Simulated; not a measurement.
# Gd2Ti2O2F2, r2SCAN: a self-consistent calculation at fixed positions

Program: an electronic-structure code (development build), plane waves with its own PAW datasets. The cell is a known structure type with other elements put in, at an estimated volume. It was generated, and needn't be a real material.

## Input

Lengths are in Å, energies in eV and positions fractional. Keys for the starting density, mixing and convergence are left out.

```yaml
crystal:
  lattice:
    - [3.93106148, 0.0, 0.0]
    - [0.0, 3.93106148, 0.0]
    - [0.0, 0.0, 7.86970225]
  atoms:
    - { symbol: Gd, position: [0.25, 0.25, 0.1531] }
    - { symbol: Gd, position: [0.75, 0.75, 0.8469] }
    - { symbol: Ti, position: [0.75, 0.25, 0.5] }
    - { symbol: Ti, position: [0.25, 0.75, 0.5] }
    - { symbol: O, position: [0.75, 0.25, 0.0] }
    - { symbol: O, position: [0.25, 0.75, 0.0] }
    - { symbol: F, position: [0.25, 0.25, 0.626] }
    - { symbol: F, position: [0.75, 0.75, 0.374] }
kpoints:
  mp_grid: { grid: [5, 5, 3], shift: [0.0, 0.0, 0.0] }
magnetization:
  spin_polarized: false
scf:
  occupations: { method: fermi_dirac }
  lower_state_search: standard
hamiltonian:
  pseudopotentials: { kind: paw }
  xc: r2scan
basis:
  ecutwfc: 500
```

## Result

- Free energy: -26448.2149 eV per cell, -3306.0269 eV per atom (its zero depends on the PAW datasets)
- Energy extrapolated to zero smearing: -26448.0606 eV per cell
- Valence electrons: 86
- k-points at the start of the run: 38 (the crystal's symmetry wasn't imposed)
- Spin: not polarised

Electrons near each atom are the smooth valence density's integral over a sphere (radii in Å: Gd 1.40, Ti 1.40, O 0.95, F 0.96). The spheres may overlap, only waves up to 11 Å⁻¹ are summed, and the values aren't ionic charges.

| Atom | Electrons |
|---|---|
| Gd 1 | 15.95 |
| Gd 2 | 15.95 |
| Ti 3 | 11.00 |
| Ti 4 | 11.00 |
| O 5 | 5.73 |
| O 6 | 5.73 |
| F 7 | 6.75 |
| F 8 | 6.75 |

Long-wave Fourier components of the smooth valence density, as its integral over the cell times exp(-iG·r), in electrons:

| h k l | d, Å | Re | Im |
|---|---|---|---|
| 0 0 1 | 7.870 | -1.07 | 0.00 |
| 0 0 2 | 3.935 | 19.1 | 0.00 |
| 0 1 1 | 3.517 | -11.4 | 0.00 |
| 0 1 -1 | 3.517 | 11.4 | 0.00 |
| 1 0 1 | 3.517 | -11.4 | 0.00 |
| 1 0 -1 | 3.517 | 11.4 | 0.00 |
| 0 1 2 | 2.781 | -28.6 | 0.00 |
| 0 1 -2 | 2.781 | 28.6 | 0.00 |
| 1 0 2 | 2.781 | -28.6 | 0.00 |
| 1 0 -2 | 2.781 | 28.6 | 0.00 |
| 1 1 0 | 2.780 | -7.98 | 0.00 |
| 1 -1 0 | 2.780 | 7.98 | 0.00 |
| 0 0 3 | 2.623 | -15.6 | 0.00 |
| 1 1 1 | 2.621 | -8.21 | 0.01 |

This state isn't known to be the ground state.
